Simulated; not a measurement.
# Eu2Pt4, a composed functional: a self-consistent calculation at fixed positions

Program: an electronic-structure code (development build), plane waves with its own PAW datasets. The cell matches entry 1524316 of the Crystallography Open Database, at 0.969 times its volume per atom.

## Input

Lengths are in Å, energies in eV and positions fractional. Keys for the starting density, mixing and convergence are left out.

```yaml
crystal:
  lattice:
    - [0.0, 3.8250367, 3.8250367]
    - [3.8250367, 0.0, 3.8250367]
    - [3.8250367, 3.8250367, 0.0]
  atoms:
    - { symbol: Eu, position: [0.0, 0.0, 0.0], spin: 7.0 }
    - { symbol: Eu, position: [0.25, 0.25, 0.25], spin: 7.0 }
    - { symbol: Pt, position: [0.625, 0.625, 0.625] }
    - { symbol: Pt, position: [0.125, 0.625, 0.625] }
    - { symbol: Pt, position: [0.625, 0.625, 0.125] }
    - { symbol: Pt, position: [0.625, 0.125, 0.625] }
kpoints:
  mp_grid: { grid: [2, 2, 2], shift: [0, 0, 0] }
magnetization:
  spin_polarized: true
scf:
  occupations: { method: fermi_dirac }
hamiltonian:
  pseudopotentials: { kind: paw }
  xc:
    exchange: pbe
    correlation: pbe
    exx: { coeff: 0.194, omega: 0.198 }
basis:
  ecutwfc: 420
```

## Result

The hybrid ran on the mesh above. Its free energy and density were then corrected to a 4×4×4 mesh, by adding the change that a PBE run showed between the two meshes.

- Free energy: -67641.2568 eV per cell, -11273.5428 eV per atom (its zero depends on the PAW datasets)
- Valence electrons: 106
- k-points at the start of the run: 3
- Spin: collinear
- Total spin moment of the cell: about 13.0 μB

Electrons near each atom are the smooth valence density's integral over a sphere (radii in Å: Eu 1.40, Pt 1.40). The spheres may overlap, only waves up to 11 Å⁻¹ are summed, and the values aren't ionic charges. The spin moments are the program's own, from other spheres that don't overlap.

| Atom | Electrons | Spin moment, μB |
|---|---|---|
| Eu 1 | 14.94 | 6.95 |
| Eu 2 | 14.94 | 6.95 |
| Pt 3 | 17.17 | -0.26 |
| Pt 4 | 17.17 | -0.26 |
| Pt 5 | 17.17 | -0.26 |
| Pt 6 | 17.17 | -0.26 |

Long-wave Fourier components of the smooth valence density, as its integral over the cell times exp(-iG·r), in electrons:

| h k l | d, Å | Re | Im |
|---|---|---|---|
| 0 0 1 | 4.417 | -7.32 | 7.32 |
| 0 1 0 | 4.417 | -7.32 | 7.32 |
| 1 0 0 | 4.417 | -7.32 | 7.32 |
| 1 1 1 | 4.417 | -7.32 | -7.32 |
| 1 1 2 | 2.705 | 17.6 | 0.00 |
| 1 2 1 | 2.705 | 17.6 | 0.00 |
| 1 -1 0 | 2.705 | 17.6 | 0.00 |
| 2 1 1 | 2.705 | 17.6 | 0.00 |
| 0 1 -1 | 2.705 | 17.6 | 0.00 |
| 1 0 -1 | 2.705 | 17.6 | 0.00 |
| 1 2 2 | 2.307 | 18.8 | -18.8 |
| 2 1 2 | 2.307 | 18.8 | -18.8 |
| 0 2 1 | 2.307 | 18.8 | 18.8 |
| 1 2 0 | 2.307 | 18.8 | 18.8 |

This state isn't known to be the ground state.
